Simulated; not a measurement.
# ZrNi5, ωPBEh: a self-consistent calculation at fixed positions

Program: an electronic-structure code (development build), plane waves with its own PAW datasets. The cell is a known structure type with other elements put in, then strained and with its atoms displaced. It was generated, and needn't be a real material.

## Input

Lengths are in Å, energies in eV and positions fractional. Keys for the starting density, mixing and convergence are left out.

```yaml
crystal:
  lattice:
    - [2.401799, 4.001137, -0.045215]
    - [-2.314069, 3.950486, -0.048781]
    - [0.002828, -0.043048, 3.64424]
  atoms:
    - { symbol: Zr, position: [0.996455, 0.008779, 0.010423] }
    - { symbol: Ni, position: [0.494226, 0.503079, 0.528492] }
    - { symbol: Ni, position: [0.497735, 0.979406, 0.51267] }
    - { symbol: Ni, position: [0.987045, 0.491727, 0.477529] }
    - { symbol: Ni, position: [0.316127, 0.381878, 0.993093] }
    - { symbol: Ni, position: [0.669292, 0.682733, 0.001371] }
kpoints:
  mp_grid: { grid: [3, 3, 3], shift: [0, 0, 0] }
magnetization:
  spin_polarized: false
scf:
  occupations: { method: fermi_dirac, width: 0.0347 }
hamiltonian:
  pseudopotentials: { kind: paw }
  xc: wpbeh
basis:
  ecutwfc: 420
```

## Result

The hybrid ran on the mesh above. Its free energy and density were then corrected to a 5×5×5 mesh, by adding the change that a PBE run showed between the two meshes.

- Free energy: -33375.2251 eV per cell, -5562.5375 eV per atom (its zero depends on the PAW datasets)
- Valence electrons: 102
- k-points at the start of the run: 14
- Spin: not polarised

Electrons near each atom are the smooth valence density's integral over a sphere (radii in Å: Zr 1.40, Ni 1.38). The spheres may overlap, only waves up to 11 Å⁻¹ are summed, and the values aren't ionic charges.

| Atom | Electrons |
|---|---|
| Zr 1 | 9.99 |
| Ni 2 | 18.61 |
| Ni 3 | 18.48 |
| Ni 4 | 18.45 |
| Ni 5 | 18.51 |
| Ni 6 | 18.64 |

Long-wave Fourier components of the smooth valence density, as its integral over the cell times exp(-iG·r), in electrons:

| h k l | d, Å | Re | Im |
|---|---|---|---|
| 1 0 0 | 4.095 | -21.3 | 0.01 |
| 0 1 0 | 4.017 | -25.3 | 4.66 |
| 1 1 0 | 3.974 | -21.3 | -1.99 |
| 0 0 1 | 3.643 | -7.23 | 1.77 |
| 1 0 -1 | 2.736 | 5.71 | 4.91 |
| 1 1 -1 | 2.718 | 6.77 | 2.42 |
| 0 1 -1 | 2.717 | 2.83 | 1.73 |
| 1 0 1 | 2.708 | 7.36 | -6.48 |
| 0 1 1 | 2.681 | 3.13 | 1.39 |
| 1 1 1 | 2.655 | 5.06 | 7.65 |
| 1 -1 0 | 2.357 | 15.0 | 7.79 |
| 2 1 0 | 2.332 | 15.8 | -3.97 |
| 1 2 0 | 2.289 | 14.0 | -9.46 |
| 2 0 0 | 2.047 | 22.2 | 1.77 |

This state isn't known to be the ground state.
